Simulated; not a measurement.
# ThB6, BLYP: a self-consistent calculation at fixed positions

Program: an electronic-structure code (development build), plane waves with its own PAW datasets. The cell is strained, with displaced atoms. It was generated, and needn't be a real material.

## Input

Lengths are in Å, energies in eV and positions fractional. Keys for the starting density, mixing and convergence are left out.

```yaml
crystal:
  lattice:
    - [4.074321, 0.005979, -0.007901]
    - [0.005979, 4.072023, 0.003672]
    - [-0.007901, 0.003672, 4.068499]
  atoms:
    - { symbol: Th, position: [0.48861, 0.486213, 0.514659] }
    - { symbol: B, position: [0.274496, 0.968123, 0.002362] }
    - { symbol: B, position: [0.015269, 0.298354, 0.010676] }
    - { symbol: B, position: [0.692236, 0.993581, 0.006272] }
    - { symbol: B, position: [0.006763, 0.708447, 0.006802] }
    - { symbol: B, position: [0.979307, 0.955058, 0.296514] }
    - { symbol: B, position: [0.968029, 0.013789, 0.699868] }
kpoints:
  mp_grid: { grid: [5, 5, 5], shift: [0.0, 0.0, 0.0] }
magnetization:
  spin_polarized: false
scf:
  occupations: { method: fermi_dirac, width: 0.0954 }
  lower_state_search: "off"
hamiltonian:
  pseudopotentials: { kind: paw }
  xc: blyp
basis:
  ecutwfc: 420
```

## Result

- Free energy: -14205.2342 eV per cell, -2029.3192 eV per atom (its zero depends on the PAW datasets)
- Energy extrapolated to zero smearing: -14205.2072 eV per cell
- Valence electrons: 30
- k-points at the start of the run: 63
- Spin: not polarised

Electrons near each atom are the smooth valence density's integral over a sphere (radii in Å: Th 1.40, B 1.15). The spheres may overlap, only waves up to 11 Å⁻¹ are summed, and the values aren't ionic charges.

| Atom | Electrons |
|---|---|
| Th 1 | 8.60 |
| B 2 | 3.93 |
| B 3 | 3.62 |
| B 4 | 3.73 |
| B 5 | 4.09 |
| B 6 | 3.92 |
| B 7 | 3.73 |

Long-wave Fourier components of the smooth valence density, as its integral over the cell times exp(-iG·r), in electrons:

| h k l | d, Å | Re | Im |
|---|---|---|---|
| 1 0 0 | 4.074 | 0.81 | -0.18 |
| 0 1 0 | 4.072 | 0.64 | 0.39 |
| 0 0 1 | 4.069 | 0.70 | 0.23 |
| 1 0 -1 | 2.885 | 4.77 | 0.30 |
| 1 1 0 | 2.884 | 4.79 | 1.29 |
| 0 1 1 | 2.881 | 5.14 | 0.29 |
| 1 -1 0 | 2.876 | 4.53 | 0.15 |
| 0 1 -1 | 2.876 | 4.09 | 0.96 |
| 1 0 1 | 2.873 | 4.63 | -0.70 |
| 1 1 -1 | 2.355 | -3.78 | -0.76 |
| 1 -1 -1 | 2.353 | -3.40 | -0.22 |
| 1 1 1 | 2.351 | -3.23 | -0.18 |
| 1 -1 1 | 2.344 | -4.13 | 0.13 |
| 2 0 0 | 2.037 | 2.52 | 0.15 |

This state isn't known to be the ground state.
